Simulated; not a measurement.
# Cl4Be2Zn, a composed functional: a self-consistent calculation at fixed positions

Program: an electronic-structure code (development build), plane waves with its own PAW datasets. The cell is a known structure type with other elements put in, then strained and with its atoms displaced. It was generated, and needn't be a real material.

## Input

Lengths are in Å, energies in eV and positions fractional. Keys for the starting density, mixing and convergence are left out.

```yaml
crystal:
  lattice:
    - [-0.058265, 5.299478, -0.119949]
    - [5.316764, -0.058265, -0.102977]
    - [2.732208, 2.740535, -5.49918]
  atoms:
    - { symbol: Cl, position: [0.345198, 0.441196, 0.708864] }
    - { symbol: Cl, position: [0.637378, 0.067135, 0.258497] }
    - { symbol: Cl, position: [0.922289, 0.903794, 0.761895] }
    - { symbol: Cl, position: [0.095602, 0.64709, 0.27245] }
    - { symbol: Be, position: [0.771947, 0.281509, 0.482494] }
    - { symbol: Zn, position: [0.987987, 0.005137, 0.980952] }
    - { symbol: Be, position: [0.489012, 0.459649, 0.037081] }
kpoints:
  mp_grid: { grid: [3, 2, 2], shift: [0, 0, 0] }
magnetization:
  spin_polarized: false
scf:
  occupations: { method: fermi_dirac }
hamiltonian:
  pseudopotentials: { kind: paw }
  xc:
    exchange: pbe
    correlation: pbe
    exx: { coeff: 0.44, omega: 0.145 }
basis:
  ecutwfc: 420
```

## Result

The hybrid ran on the mesh above. Its free energy and density were then corrected to a 4×4×4 mesh, by adding the change that a PBE run showed between the two meshes.

- Free energy: -7827.5872 eV per cell, -1118.2267 eV per atom (its zero depends on the PAW datasets)
- Valence electrons: 44
- k-points at the start of the run: 8
- Spin: not polarised

Electrons near each atom are the smooth valence density's integral over a sphere (radii in Å: Cl 1.28, Be 1.31, Zn 1.40). The spheres may overlap, only waves up to 11 Å⁻¹ are summed, and the values aren't ionic charges.

| Atom | Electrons |
|---|---|
| Cl 1 | 6.23 |
| Cl 2 | 6.31 |
| Cl 3 | 6.48 |
| Cl 4 | 6.30 |
| Be 5 | 1.33 |
| Zn 6 | 11.95 |
| Be 7 | 1.33 |

Long-wave Fourier components of the smooth valence density, as its integral over the cell times exp(-iG·r), in electrons:

| h k l | d, Å | Re | Im |
|---|---|---|---|
| 0 0 1 | 5.380 | 8.32 | 0.70 |
| 0 1 1 | 4.840 | 11.7 | -0.16 |
| 1 0 1 | 4.839 | 12.3 | 3.63 |
| 0 1 0 | 4.691 | 9.71 | 1.59 |
| 1 0 0 | 4.667 | 11.6 | 0.66 |
| 1 -1 0 | 3.795 | 9.41 | 3.42 |
| 1 1 1 | 3.707 | 9.82 | 4.64 |
| 1 1 2 | 3.141 | 7.80 | -11.6 |
| 1 -1 1 | 3.108 | 8.18 | 14.8 |
| 1 -1 -1 | 3.094 | 10.8 | -13.9 |
| 1 0 2 | 3.034 | 4.15 | 5.31 |
| 0 1 2 | 3.028 | 4.96 | 1.28 |
| 1 1 0 | 2.972 | 10.2 | 13.7 |
| 0 1 -1 | 2.920 | 8.55 | 0.20 |

This state isn't known to be the ground state.
